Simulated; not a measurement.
# PtAs2, a composed functional: a self-consistent calculation at fixed positions

Program: an electronic-structure code (development build), plane waves with its own PAW datasets. The system is an isolated atom, molecule or cluster in a periodic box.

## Input

Lengths are in Å, energies in eV and positions fractional. Keys for the starting density, mixing and convergence are left out.

```yaml
crystal:
  lattice:
    - [13.184298, 0.0, 0.0]
    - [0.0, 13.184298, 0.0]
    - [0.0, 0.0, 13.184298]
  atoms:
    - { symbol: Pt, position: [0.5, 0.5, 0.5] }
    - { symbol: As, position: [0.368088277, 0.368088277, 0.579976053] }
    - { symbol: As, position: [0.631911723, 0.631911723, 0.579976053] }
kpoints:
  mp_grid: { grid: [1, 1, 1], shift: [0, 0, 0] }
magnetization:
  spin_polarized: false
scf:
  occupations: { method: gaussian, width: 0.0825 }
hamiltonian:
  pseudopotentials: { kind: paw }
  xc:
    exchange: pbe
    correlation: pbe
    exx: { coeff: 0.161, omega: 0.274 }
basis:
  ecutwfc: 420
```

## Result

- Free energy: -22230.0302 eV per cell, -7410.0101 eV per atom (its zero depends on the PAW datasets)
- Valence electrons: 48
- k-points at the start of the run: 1
- Spin: not polarised

Electrons near each atom are the smooth valence density's integral over a sphere (radii in Å: Pt 1.40, As 1.40). The spheres may overlap, only waves up to 11 Å⁻¹ are summed, and the values aren't ionic charges.

| Atom | Electrons |
|---|---|
| Pt 1 | 16.56 |
| As 2 | 13.49 |
| As 3 | 13.49 |

Long-wave Fourier components of the smooth valence density, as its integral over the cell times exp(-iG·r), in electrons:

| h k l | d, Å | Re | Im |
|---|---|---|---|
| 0 0 1 | 13.184 | -43.1 | 14.1 |
| 0 1 0 | 13.184 | -37.3 | 0.00 |
| 1 0 0 | 13.184 | -37.3 | 0.00 |
| 0 1 1 | 9.323 | 33.9 | -9.27 |
| 0 1 -1 | 9.323 | 33.9 | 9.27 |
| 1 0 1 | 9.323 | 33.9 | -9.27 |
| 1 0 -1 | 9.323 | 33.9 | 9.27 |
| 1 1 0 | 9.323 | 14.7 | 0.00 |
| 1 -1 0 | 9.323 | 45.3 | 0.00 |
| 1 1 1 | 7.612 | -14.6 | -1.13 |
| 1 1 -1 | 7.612 | -14.6 | 1.13 |
| 1 -1 1 | 7.612 | -40.7 | 13.4 |
| 1 -1 -1 | 7.612 | -40.7 | -13.4 |
| 0 0 2 | 6.592 | 30.6 | -22.9 |

This state isn't known to be the ground state.
